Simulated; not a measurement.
# Sn2PNiSr, r2SCAN: a self-consistent calculation at fixed positions

Program: an electronic-structure code (development build), plane waves with its own PAW datasets. The cell is a crystal's, with a point defect. It was generated, and needn't be a real material.

## Input

Lengths are in Å, energies in eV and positions fractional. Keys for the starting density, mixing and convergence are left out.

```yaml
crystal:
  lattice:
    - [0.006702, 4.628672, -0.003466]
    - [4.602764, 0.006702, 0.02018]
    - [2.281573, 2.321665, -5.310368]
  atoms:
    - { symbol: Sn, position: [0.739506, 0.262416, 0.512026] }
    - { symbol: Sn, position: [0.232891, 0.730668, 0.514891] }
    - { symbol: P, position: [0.445685, 0.447215, 0.129528] }
    - { symbol: Ni, position: [0.654058, 0.631485, 0.686922] }
    - { symbol: Sr, position: [0.988619, 0.017107, 0.0069] }
kpoints:
  mp_grid: { grid: [4, 4, 4], shift: [0.0, 0.5, 0.0] }
magnetization:
  spin_polarized: false
scf:
  occupations: { method: methfessel_paxton, width: 0.2219 }
  lower_state_search: "off"
hamiltonian:
  pseudopotentials: { kind: paw }
  xc: r2scan
basis:
  ecutwfc: 500
```

## Result

- Free energy: -22238.8033 eV per cell, -4447.7607 eV per atom (its zero depends on the PAW datasets)
- Energy extrapolated to zero smearing: -22238.8012 eV per cell
- Valence electrons: 61
- k-points at the start of the run: 32
- Spin: not polarised

Electrons near each atom are the smooth valence density's integral over a sphere (radii in Å: Sn 1.40, P 1.39, Ni 1.38, Sr 1.40). The spheres may overlap, only waves up to 11 Å⁻¹ are summed, and the values aren't ionic charges.

| Atom | Electrons |
|---|---|
| Sn 1 | 12.36 |
| Sn 2 | 12.32 |
| P 3 | 4.33 |
| Ni 4 | 17.99 |
| Sr 5 | 8.02 |

Long-wave Fourier components of the smooth valence density, as its integral over the cell times exp(-iG·r), in electrons:

| h k l | d, Å | Re | Im |
|---|---|---|---|
| 0 0 1 | 5.319 | -19.2 | 14.0 |
| 1 0 1 | 4.247 | -5.02 | -11.6 |
| 1 0 0 | 4.242 | -4.93 | 12.3 |
| 0 1 0 | 4.238 | -9.15 | 9.72 |
| 0 1 1 | 4.211 | -1.03 | -13.8 |
| 1 1 1 | 3.268 | 3.72 | 1.35 |
| 1 -1 0 | 3.259 | 3.72 | -2.23 |
| 0 1 -1 | 2.821 | 17.7 | 3.01 |
| 1 0 2 | 2.817 | 16.9 | -0.84 |
| 1 0 -1 | 2.813 | 16.1 | 1.66 |
| 0 1 2 | 2.797 | 15.7 | 0.50 |
| 1 1 0 | 2.791 | 17.4 | -10.4 |
| 1 -1 1 | 2.788 | 17.0 | 11.9 |
| 1 1 2 | 2.778 | 12.9 | 8.41 |

This state isn't known to be the ground state.
